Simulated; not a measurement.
# F6Na2Br2, r2SCAN: a self-consistent calculation at fixed positions

Program: an electronic-structure code (development build), plane waves with its own PAW datasets. The cell is a known structure type with other elements put in, then strained and with its atoms displaced. It was generated, and needn't be a real material.

## Input

Lengths are in Å, energies in eV and positions fractional. Keys for the starting density, mixing and convergence are left out.

```yaml
crystal:
  lattice:
    - [3.243284, -0.04975, -0.001677]
    - [1.704321, -5.413166, -0.026897]
    - [0.004102, -0.038351, -7.960191]
  atoms:
    - { symbol: F, position: [0.915695, 0.125011, 0.738589] }
    - { symbol: F, position: [0.089682, 0.858608, 0.252676] }
    - { symbol: F, position: [0.602493, 0.75401, 0.941582] }
    - { symbol: F, position: [0.419283, 0.2611, 0.435446] }
    - { symbol: F, position: [0.363025, 0.240155, 0.055662] }
    - { symbol: F, position: [0.625439, 0.737939, 0.555154] }
    - { symbol: Na, position: [0.266336, 0.464098, 0.750069] }
    - { symbol: Na, position: [0.740068, 0.525414, 0.248163] }
    - { symbol: Br, position: [0.004092, 0.999247, 0.995852] }
    - { symbol: Br, position: [0.98022, 0.017526, 0.496275] }
kpoints:
  mp_grid: { grid: [6, 4, 3], shift: [0.0, 0.0, 0.0] }
magnetization:
  spin_polarized: false
scf:
  occupations: { method: fermi_dirac }
  lower_state_search: "off"
hamiltonian:
  pseudopotentials: { kind: paw }
  xc: r2scan
basis:
  ecutwfc: 500
```

## Result

- Free energy: -13413.4181 eV per cell, -1341.3418 eV per atom (its zero depends on the PAW datasets)
- Energy extrapolated to zero smearing: -13413.3401 eV per cell
- Valence electrons: 74
- k-points at the start of the run: 38
- Spin: not polarised

Electrons near each atom are the smooth valence density's integral over a sphere (radii in Å: F 0.96, Na 1.40, Br 1.40). The spheres may overlap, only waves up to 11 Å⁻¹ are summed, and the values aren't ionic charges.

| Atom | Electrons |
|---|---|
| F 1 | 6.69 |
| F 2 | 6.69 |
| F 3 | 6.68 |
| F 4 | 6.70 |
| F 5 | 6.68 |
| F 6 | 6.67 |
| Na 7 | 8.17 |
| Na 8 | 8.19 |
| Br 9 | 6.13 |
| Br 10 | 6.15 |

Long-wave Fourier components of the smooth valence density, as its integral over the cell times exp(-iG·r), in electrons:

| h k l | d, Å | Re | Im |
|---|---|---|---|
| 0 0 1 | 7.960 | -0.43 | -0.28 |
| 0 1 0 | 5.386 | 3.04 | -0.47 |
| 0 1 1 | 4.481 | 4.13 | 1.01 |
| 0 1 -1 | 4.441 | -2.19 | 0.02 |
| 0 0 2 | 3.980 | -0.67 | 0.21 |
| 0 1 2 | 3.216 | 11.2 | -0.11 |
| 0 1 -2 | 3.186 | 11.8 | 0.17 |
| 1 1 0 | 3.131 | 0.99 | 0.11 |
| 1 0 0 | 3.079 | -2.81 | 0.54 |
| 1 1 1 | 2.917 | -6.17 | -1.66 |
| 1 1 -1 | 2.910 | 2.02 | -1.41 |
| 1 0 -1 | 2.873 | -2.29 | -2.44 |
| 1 0 1 | 2.869 | 2.87 | -2.40 |
| 0 2 0 | 2.693 | -5.60 | -0.22 |

This state isn't known to be the ground state.
